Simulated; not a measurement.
# Mg4Sb4Sr2, PBE: a self-consistent calculation at fixed positions

Program: an electronic-structure code (development build), plane waves with its own PAW datasets. The cell is strained, with displaced atoms. It was generated, and needn't be a real material.

## Input

Lengths are in Å, energies in eV and positions fractional. Keys for the starting density, mixing and convergence are left out.

```yaml
crystal:
  lattice:
    - [7.502255, 4.325098, -0.16409]
    - [-2.270184, 3.925744, 0.071431]
    - [-0.196184, 0.024143, 8.015857]
  atoms:
    - { symbol: Mg, position: [0.149423, 0.618583, 0.551954] }
    - { symbol: Mg, position: [0.668234, 0.940701, 0.607868] }
    - { symbol: Mg, position: [0.297226, 0.009653, 0.354895] }
    - { symbol: Mg, position: [0.832197, 0.566668, 0.331764] }
    - { symbol: Sb, position: [0.179248, 0.471343, 0.227769] }
    - { symbol: Sb, position: [0.62953, 0.028931, 0.220493] }
    - { symbol: Sb, position: [0.312437, 0.061765, 0.768311] }
    - { symbol: Sb, position: [0.798517, 0.483947, 0.702514] }
    - { symbol: Sr, position: [0.983775, 0.091297, 0.952109] }
    - { symbol: Sr, position: [0.521129, 0.446011, 0.02856] }
kpoints:
  mp_grid: { grid: [2, 4, 3], shift: [0.5, 0.0, 0.5] }
magnetization:
  spin_polarized: false
scf:
  occupations: { method: cold, width: 0.0189 }
  lower_state_search: "off"
hamiltonian:
  pseudopotentials: { kind: paw }
  xc: pbe
basis:
  ecutwfc: 420
```

## Result

- Free energy: -40724.8584 eV per cell, -4072.4858 eV per atom (its zero depends on the PAW datasets)
- Energy extrapolated to zero smearing: -40724.8584 eV per cell
- Valence electrons: 120
- k-points at the start of the run: 12
- Spin: not polarised

Electrons near each atom are the smooth valence density's integral over a sphere (radii in Å: Mg 1.40, Sb 1.40, Sr 1.40). The spheres may overlap, only waves up to 11 Å⁻¹ are summed, and the values aren't ionic charges.

| Atom | Electrons |
|---|---|
| Mg 1 | 8.85 |
| Mg 2 | 8.97 |
| Mg 3 | 9.00 |
| Mg 4 | 8.80 |
| Sb 5 | 13.31 |
| Sb 6 | 13.36 |
| Sb 7 | 13.10 |
| Sb 8 | 13.32 |
| Sr 9 | 8.02 |
| Sr 10 | 8.21 |

Long-wave Fourier components of the smooth valence density, as its integral over the cell times exp(-iG·r), in electrons:

| h k l | d, Å | Re | Im |
|---|---|---|---|
| 1 0 0 | 8.655 | -1.97 | -0.24 |
| 0 0 1 | 8.009 | -7.57 | -5.82 |
| 1 0 -1 | 5.995 | -0.19 | -3.91 |
| 1 0 1 | 5.768 | -9.60 | 1.89 |
| 0 1 0 | 4.533 | 0.73 | -4.28 |
| 2 0 0 | 4.327 | -30.4 | -9.36 |
| 1 -1 0 | 4.016 | -17.4 | -9.11 |
| 1 1 0 | 4.015 | -25.2 | -1.24 |
| 0 0 2 | 4.004 | -27.9 | -7.50 |
| 0 1 1 | 3.998 | 3.37 | -9.46 |
| 0 1 -1 | 3.894 | 1.84 | -19.2 |
| 2 0 -1 | 3.870 | 40.4 | 4.41 |
| 2 0 1 | 3.747 | 6.12 | -0.74 |
| 1 0 -2 | 3.689 | -7.75 | -6.79 |

This state isn't known to be the ground state.
